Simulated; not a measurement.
# Ti10B4Si2, a composed functional: a self-consistent calculation at fixed positions

Program: an electronic-structure code (development build), plane waves with its own PAW datasets. The cell is a known structure type with other elements put in, then strained and with its atoms displaced. It was generated, and needn't be a real material.

## Input

Lengths are in Å, energies in eV and positions fractional. Keys for the starting density, mixing and convergence are left out.

```yaml
crystal:
  lattice:
    - [-0.025221, 5.955148, -0.132504]
    - [6.013241, -0.025221, -0.058855]
    - [3.048111, 3.086763, -5.736847]
  atoms:
    - { symbol: Ti, position: [0.795339, 0.309414, 0.726999] }
    - { symbol: Ti, position: [0.310226, 0.47062, 0.722591] }
    - { symbol: Ti, position: [0.465797, 0.973724, 0.722922] }
    - { symbol: Ti, position: [0.977651, 0.803496, 0.717347] }
    - { symbol: Ti, position: [0.682417, 0.51941, 0.287643] }
    - { symbol: Ti, position: [0.198596, 0.706933, 0.266379] }
    - { symbol: Ti, position: [0.024995, 0.197366, 0.278056] }
    - { symbol: Ti, position: [0.52557, 0.028694, 0.27975] }
    - { symbol: Ti, position: [0.991428, 9.8e-05, 0.999661] }
    - { symbol: Ti, position: [0.499338, 0.502776, 0.003434] }
    - { symbol: B, position: [0.874847, 0.373321, 0.002578] }
    - { symbol: B, position: [0.376376, 0.123903, 0.001054] }
    - { symbol: B, position: [0.124461, 0.626101, 0.004612] }
    - { symbol: B, position: [0.620019, 0.869893, 0.000513] }
    - { symbol: Si, position: [0.242773, 0.249999, 0.503399] }
    - { symbol: Si, position: [0.749863, 0.75006, 0.502442] }
kpoints:
  mp_grid: { grid: [4, 4, 3], shift: [0.5, 0.5, 0.0] }
magnetization:
  spin_polarized: false
scf:
  occupations: { method: fermi_dirac, width: 0.0758 }
  lower_state_search: "off"
hamiltonian:
  pseudopotentials: { kind: paw }
  xc:
    exchange: { pbe: { weight: 1.0, kappa: 0.678, mu: 0.255 } }
    correlation: { pbe: { weight: 1.0, beta: 0.0427 } }
basis:
  ecutwfc: 420
```

## Result

- Free energy: -27046.3993 eV per cell, -1690.4000 eV per atom (its zero depends on the PAW datasets)
- Energy extrapolated to zero smearing: -27046.1968 eV per cell
- Valence electrons: 140
- k-points at the start of the run: 24
- Spin: not polarised

Electrons near each atom are the smooth valence density's integral over a sphere (radii in Å: Ti 1.40, B 1.15, Si 1.40). The spheres may overlap, only waves up to 11 Å⁻¹ are summed, and the values aren't ionic charges.

| Atom | Electrons |
|---|---|
| Ti 1 | 11.25 |
| Ti 2 | 11.23 |
| Ti 3 | 11.22 |
| Ti 4 | 11.20 |
| Ti 5 | 11.22 |
| Ti 6 | 11.29 |
| Ti 7 | 11.22 |
| Ti 8 | 11.21 |
| Ti 9 | 11.39 |
| Ti 10 | 11.43 |
| B 11 | 3.00 |
| B 12 | 3.03 |
| B 13 | 3.00 |
| B 14 | 3.01 |
| Si 15 | 3.93 |
| Si 16 | 3.94 |

Long-wave Fourier components of the smooth valence density, as its integral over the cell times exp(-iG·r), in electrons:

| h k l | d, Å | Re | Im |
|---|---|---|---|
| 0 0 1 | 5.636 | 10.4 | -0.17 |
| 1 0 1 | 5.361 | 0.24 | -0.24 |
| 0 1 1 | 5.349 | -0.06 | -0.20 |
| 0 1 0 | 5.262 | 0.17 | -0.24 |
| 1 0 0 | 5.170 | -1.66 | -0.30 |
| 1 -1 0 | 4.249 | 0.10 | -1.27 |
| 1 1 1 | 4.210 | 0.23 | -0.38 |
| 1 1 2 | 3.448 | 12.5 | -0.11 |
| 1 -1 1 | 3.422 | 12.4 | 1.57 |
| 1 -1 -1 | 3.365 | 10.1 | 1.36 |
| 1 1 0 | 3.303 | 14.4 | -0.39 |
| 1 0 2 | 3.242 | -1.17 | 0.47 |
| 0 1 2 | 3.215 | 1.68 | 0.53 |
| 0 1 -1 | 3.159 | 0.14 | 0.78 |

This state isn't known to be the ground state.
